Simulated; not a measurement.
# CH2, PBE: a self-consistent calculation at fixed positions

Program: an electronic-structure code (development build), plane waves with its own PAW datasets. The system is an isolated atom, molecule or cluster in a periodic box.

## Input

Lengths are in Å, energies in eV and positions fractional. Keys for the starting density, mixing and convergence are left out.

```yaml
crystal:
  lattice:
    - [10.202202, 0.0, 0.0]
    - [0.0, 9.33667, 0.0]
    - [0.0, 0.0, 9.991465]
  atoms:
    - { symbol: C, position: [0.475964269, 0.504542799, 0.449019731], spin: 2.0 }
    - { symbol: H, position: [0.570684829, 0.462633798, 0.473611591], spin: 0.0 }
    - { symbol: H, position: [0.429315171, 0.537366202, 0.550980269], spin: 0.0 }
kpoints:
  mp_grid: { grid: [1, 1, 1], shift: [0.0, 0.0, 0.0] }
magnetization:
  spin_polarized: true
scf:
  occupations: { method: gaussian, width: 0.1559 }
hamiltonian:
  pseudopotentials: { kind: paw }
  xc: pbe
basis:
  ecutwfc: 420
```

## Result

- Free energy: -278.3007 eV per cell, -92.7669 eV per atom (its zero depends on the PAW datasets)
- Energy extrapolated to zero smearing: -278.3007 eV per cell
- Valence electrons: 6
- k-points at the start of the run: 1
- Spin: collinear, with every site's spin moment under 0.01 μB

Electrons near each atom are the smooth valence density's integral over a sphere (radii in Å: C 1.06, H 0.66). The spheres may overlap, only waves up to 11 Å⁻¹ are summed, and the values aren't ionic charges.

| Atom | Electrons |
|---|---|
| C 1 | 3.68 |
| H 2 | 0.90 |
| H 3 | 0.79 |

Long-wave Fourier components of the smooth valence density, as its integral over the cell times exp(-iG·r), in electrons:

| h k l | d, Å | Re | Im |
|---|---|---|---|
| 1 0 0 | 10.202 | -5.49 | -0.63 |
| 0 0 1 | 9.992 | -5.39 | -1.17 |
| 0 1 0 | 9.337 | -5.62 | 0.12 |
| 1 0 1 | 7.138 | 4.89 | 1.63 |
| 1 0 -1 | 7.138 | 4.97 | -0.55 |
| 1 1 0 | 6.888 | 5.35 | 0.48 |
| 1 -1 0 | 6.888 | 4.94 | 0.70 |
| 0 1 1 | 6.822 | 5.00 | 0.99 |
| 0 1 -1 | 6.822 | 5.11 | -1.20 |
| 1 1 1 | 5.671 | -4.74 | -1.44 |
| 1 1 -1 | 5.671 | -4.91 | 0.61 |
| 1 -1 1 | 5.671 | -4.46 | -1.62 |
| 1 -1 -1 | 5.671 | -4.44 | 0.42 |
| 2 0 0 | 5.101 | 4.19 | 1.04 |

This state isn't known to be the ground state.
